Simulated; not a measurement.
# Te2Sn2, PBE: a self-consistent calculation at fixed positions

Program: an electronic-structure code (development build), plane waves with its own PAW datasets. The cell is disordered. It was generated, and needn't be a real material.

## Input

Lengths are in Å, energies in eV and positions fractional. Keys for the starting density, mixing and convergence are left out.

```yaml
crystal:
  lattice:
    - [5.012017, 0.557224, 0.111142]
    - [-0.767657, 5.535673, 0.499534]
    - [0.085119, 0.601773, 4.593777]
  atoms:
    - { symbol: Te, position: [0.122589, 0.454164, 0.863251] }
    - { symbol: Te, position: [0.598, 0.40773, 0.303949] }
    - { symbol: Sn, position: [0.275535, 0.902478, 0.253845] }
    - { symbol: Sn, position: [0.824742, 0.963001, 0.773991] }
kpoints:
  mp_grid: { grid: [4, 4, 4], shift: [0.0, 0.0, 0.0] }
magnetization:
  spin_polarized: false
scf:
  occupations: { method: fermi_dirac }
  lower_state_search: "off"
hamiltonian:
  pseudopotentials: { kind: paw }
  xc: pbe
basis:
  ecutwfc: 420
```

## Result

- Free energy: -26007.8407 eV per cell, -6501.9602 eV per atom (its zero depends on the PAW datasets)
- Energy extrapolated to zero smearing: -26007.7957 eV per cell
- Valence electrons: 60
- k-points at the start of the run: 36
- Spin: not polarised

Electrons near each atom are the smooth valence density's integral over a sphere (radii in Å: Te 1.40, Sn 1.40). The spheres may overlap, only waves up to 11 Å⁻¹ are summed, and the values aren't ionic charges.

| Atom | Electrons |
|---|---|
| Te 1 | 13.96 |
| Te 2 | 13.96 |
| Sn 3 | 12.04 |
| Sn 4 | 12.04 |

Long-wave Fourier components of the smooth valence density, as its integral over the cell times exp(-iG·r), in electrons:

| h k l | d, Å | Re | Im |
|---|---|---|---|
| 0 1 0 | 5.477 | -3.25 | -1.80 |
| 1 0 0 | 5.033 | 1.98 | -2.57 |
| 0 0 1 | 4.518 | 5.27 | -2.39 |
| 0 1 1 | 3.925 | -2.73 | 2.30 |
| 1 -1 0 | 3.777 | -1.88 | -0.21 |
| 1 1 0 | 3.639 | 7.53 | 5.31 |
| 1 0 1 | 3.469 | 2.73 | 13.9 |
| 1 0 -1 | 3.264 | 13.4 | -23.5 |
| 0 1 -1 | 3.166 | -2.30 | -1.65 |
| 1 1 1 | 3.136 | -28.0 | -12.9 |
| 1 -1 -1 | 3.057 | 23.4 | 5.30 |
| 1 -1 1 | 2.762 | -27.3 | 12.4 |
| 0 2 0 | 2.739 | 19.8 | 22.9 |
| 1 1 -1 | 2.605 | 9.06 | 18.4 |

This state isn't known to be the ground state.
